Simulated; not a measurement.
# F6CoSn, r2SCAN: a self-consistent calculation at fixed positions

Program: an electronic-structure code (development build), plane waves with its own PAW datasets. The cell is disordered. It was generated, and needn't be a real material.

## Input

Lengths are in Å, energies in eV and positions fractional. Keys for the starting density, mixing and convergence are left out.

```yaml
crystal:
  lattice:
    - [4.264481, -0.840329, -0.997698]
    - [-0.068322, 5.885086, 0.671458]
    - [0.494228, 0.360186, 4.398706]
  atoms:
    - { symbol: F, position: [0.08935, 0.319822, 0.523433] }
    - { symbol: F, position: [0.316628, 0.549775, 0.82916] }
    - { symbol: F, position: [0.990609, 0.264216, 0.954463] }
    - { symbol: F, position: [0.067939, 0.735953, 0.050256] }
    - { symbol: F, position: [0.33178, 0.770688, 0.422419] }
    - { symbol: F, position: [0.43449, 0.910027, 0.813081] }
    - { symbol: Co, position: [0.809561, 0.650303, 0.553883] }
    - { symbol: Sn, position: [0.51793, 0.210044, 0.255842] }
kpoints:
  mp_grid: { grid: [4, 3, 4], shift: [0.5, 0.0, 0.0] }
magnetization:
  spin_polarized: false
scf:
  occupations: { method: fermi_dirac }
  lower_state_search: "off"
hamiltonian:
  pseudopotentials: { kind: paw }
  xc: r2scan
basis:
  ecutwfc: 500
```

## Result

- Free energy: -16013.3016 eV per cell, -2001.6627 eV per atom (its zero depends on the PAW datasets)
- Energy extrapolated to zero smearing: -16013.1277 eV per cell
- Valence electrons: 73
- k-points at the start of the run: 24
- Spin: not polarised

Electrons near each atom are the smooth valence density's integral over a sphere (radii in Å: F 0.96, Co 1.39, Sn 1.40). The spheres may overlap, only waves up to 11 Å⁻¹ are summed, and the values aren't ionic charges.

| Atom | Electrons |
|---|---|
| F 1 | 6.59 |
| F 2 | 6.54 |
| F 3 | 6.58 |
| F 4 | 6.53 |
| F 5 | 6.57 |
| F 6 | 6.55 |
| Co 7 | 15.51 |
| Sn 8 | 11.67 |

Long-wave Fourier components of the smooth valence density, as the integral over the cell of the density times exp(-iG·r), in electrons:

| h k l | d, Å | Re | Im |
|---|---|---|---|
| 0 1 0 | 5.692 | -9.85 | 7.29 |
| 0 0 1 | 4.340 | -8.05 | 3.65 |
| 1 0 0 | 4.328 | 1.07 | -4.75 |
| 1 -1 0 | 3.844 | -9.98 | -4.45 |
| 0 1 1 | 3.770 | -2.68 | -13.6 |
| 1 0 -1 | 3.216 | -0.05 | -14.3 |
| 1 -1 -1 | 3.204 | 5.11 | 2.90 |
| 0 1 -1 | 3.202 | 16.4 | -1.91 |
| 1 1 0 | 3.149 | -11.4 | -2.12 |
| 1 0 1 | 2.933 | 1.58 | -4.01 |
| 0 2 0 | 2.846 | -22.7 | -8.04 |
| 1 -2 0 | 2.638 | -21.1 | -0.21 |
| 1 -1 1 | 2.634 | -18.1 | 9.67 |
| 0 2 1 | 2.588 | 2.66 | 18.4 |

This state isn't known to be the ground state. Spin polarisation was switched off, and a magnetic state may lie much lower.
